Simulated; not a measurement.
# K2F6Ti2, a composed functional: a self-consistent calculation at fixed positions

Program: an electronic-structure code (development build), plane waves with its own PAW datasets. The cell is a known structure type with other elements put in, at an estimated volume. It was generated, and needn't be a real material.

## Input

Lengths are in Å, energies in eV and positions fractional. Keys for the starting density, mixing and convergence are left out.

```yaml
crystal:
  lattice:
    - [-2.9724608, 2.9724608, 3.97811775]
    - [2.9724608, -2.9724608, 3.97811775]
    - [2.9724608, 2.9724608, -3.97811775]
  atoms:
    - { symbol: K, position: [0.0, 0.0, 0.0] }
    - { symbol: K, position: [0.5, 0.5, 0.0] }
    - { symbol: F, position: [0.72768, 0.22768, 0.95536] }
    - { symbol: F, position: [0.22768, 0.27232, 0.5] }
    - { symbol: F, position: [0.27232, 0.77232, 0.04464] }
    - { symbol: F, position: [0.77232, 0.72768, 0.5] }
    - { symbol: Ti, position: [0.5, 0.0, 0.5] }
    - { symbol: Ti, position: [0.0, 0.5, 0.5] }
    - { symbol: F, position: [0.75, 0.25, 0.5] }
    - { symbol: F, position: [0.25, 0.75, 0.5] }
kpoints:
  mp_grid: { grid: [4, 4, 4], shift: [0.5, 0.5, 0.5] }
magnetization:
  spin_polarized: false
scf:
  occupations: { method: gaussian, width: 0.0601 }
  lower_state_search: "off"
hamiltonian:
  pseudopotentials: { kind: paw }
  xc: { exchange: { slater: 0.39, b88: 0.61 }, correlation: lyp }
basis:
  ecutwfc: 420
```

## Result

- Free energy: -12796.4800 eV per cell, -1279.6480 eV per atom (its zero depends on the PAW datasets)
- Energy extrapolated to zero smearing: -12796.4614 eV per cell
- Valence electrons: 84
- k-points at the start of the run: 11
- Spin: not polarised

Electrons near each atom are the smooth valence density's integral over a sphere (radii in Å: K 1.40, F 0.96, Ti 1.40). The spheres may overlap, only waves up to 11 Å⁻¹ are summed, and the values aren't ionic charges.

| Atom | Electrons |
|---|---|
| K 1 | 8.48 |
| K 2 | 8.48 |
| F 3 | 6.82 |
| F 4 | 6.82 |
| F 5 | 6.82 |
| F 6 | 6.82 |
| Ti 7 | 11.61 |
| Ti 8 | 11.61 |
| F 9 | 6.73 |
| F 10 | 6.73 |

Long-wave Fourier components of the smooth valence density, as its integral over the cell times exp(-iG·r), in electrons:

| h k l | d, Å | Re | Im |
|---|---|---|---|
| 0 0 1 | 4.204 | -18.0 | 0.00 |
| 1 -1 0 | 4.204 | -18.0 | 0.00 |
| 1 1 -1 | 3.978 | 42.5 | 0.00 |
| 1 -1 1 | 2.973 | 14.5 | 0.00 |
| 1 -1 -1 | 2.973 | 14.5 | 0.00 |
| 0 2 -1 | 2.889 | 5.99 | 0.00 |
| 1 1 0 | 2.889 | 5.99 | 0.00 |
| 1 1 -2 | 2.889 | 5.99 | 0.00 |
| 2 0 -1 | 2.889 | 5.99 | 0.00 |
| 1 -2 0 | 2.522 | -5.44 | 0.00 |
| 1 -2 1 | 2.522 | 5.44 | 0.00 |
| 2 -1 0 | 2.522 | 5.44 | 0.00 |
| 2 -1 -1 | 2.522 | -5.44 | 0.00 |
| 0 1 1 | 2.522 | 5.44 | 0.00 |

This state isn't known to be the ground state.
